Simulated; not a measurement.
# Zr2SeO2, PBE: a self-consistent calculation at fixed positions

Program: an electronic-structure code (development build), plane waves with its own PAW datasets. The cell is a known structure type with other elements put in, then strained and with its atoms displaced. It was generated, and needn't be a real material.

## Input

Lengths are in Å, energies in eV and positions fractional. Keys for the starting density, mixing and convergence are left out.

```yaml
crystal:
  lattice:
    - [1.856097, 3.198462, 0.017161]
    - [-1.754557, 3.139838, 0.048941]
    - [-0.055384, 0.066509, 6.421463]
  atoms:
    - { symbol: Zr, position: [0.34947, 0.342497, 0.280526] }
    - { symbol: Zr, position: [0.686842, 0.669169, 0.720904] }
    - { symbol: Se, position: [0.006741, 0.994621, 0.995545] }
    - { symbol: O, position: [0.315218, 0.330112, 0.619314] }
    - { symbol: O, position: [0.67159, 0.666966, 0.369768] }
kpoints:
  mp_grid: { grid: [6, 6, 3], shift: [0.0, 0.5, 0.0] }
magnetization:
  spin_polarized: false
scf:
  occupations: { method: fermi_dirac }
  lower_state_search: "off"
hamiltonian:
  pseudopotentials: { kind: paw }
  xc: pbe
basis:
  ecutwfc: 420
```

## Result

- Free energy: -14978.0698 eV per cell, -2995.6140 eV per atom (its zero depends on the PAW datasets)
- Energy extrapolated to zero smearing: -14978.0271 eV per cell
- Valence electrons: 52
- k-points at the start of the run: 54
- Spin: not polarised

Electrons near each atom are the smooth valence density's integral over a sphere (radii in Å: Zr 1.40, Se 1.40, O 0.95). The spheres may overlap, only waves up to 11 Å⁻¹ are summed, and the values aren't ionic charges.

| Atom | Electrons |
|---|---|
| Zr 1 | 10.19 |
| Zr 2 | 10.19 |
| Se 3 | 15.37 |
| O 4 | 5.78 |
| O 5 | 5.77 |

Long-wave Fourier components of the smooth valence density, as its integral over the cell times exp(-iG·r), in electrons:

| h k l | d, Å | Re | Im |
|---|---|---|---|
| 0 0 1 | 6.420 | 2.84 | 0.16 |
| 0 0 2 | 3.210 | -0.44 | 0.75 |
| 1 0 0 | 3.180 | 1.20 | 0.07 |
| 1 1 0 | 3.167 | -0.06 | 0.56 |
| 0 1 0 | 3.093 | 0.35 | 0.58 |
| 1 1 1 | 2.865 | 19.5 | -1.57 |
| 1 0 -1 | 2.856 | 18.2 | -1.91 |
| 1 0 1 | 2.844 | 10.3 | 1.50 |
| 1 1 -1 | 2.817 | 10.7 | 1.00 |
| 0 1 1 | 2.815 | 10.6 | 1.36 |
| 0 1 -1 | 2.759 | 17.9 | -0.19 |
| 1 1 2 | 2.279 | 15.7 | 0.91 |
| 1 0 -2 | 2.265 | 16.2 | -1.16 |
| 0 1 2 | 2.256 | 8.88 | 0.01 |

This state isn't known to be the ground state.
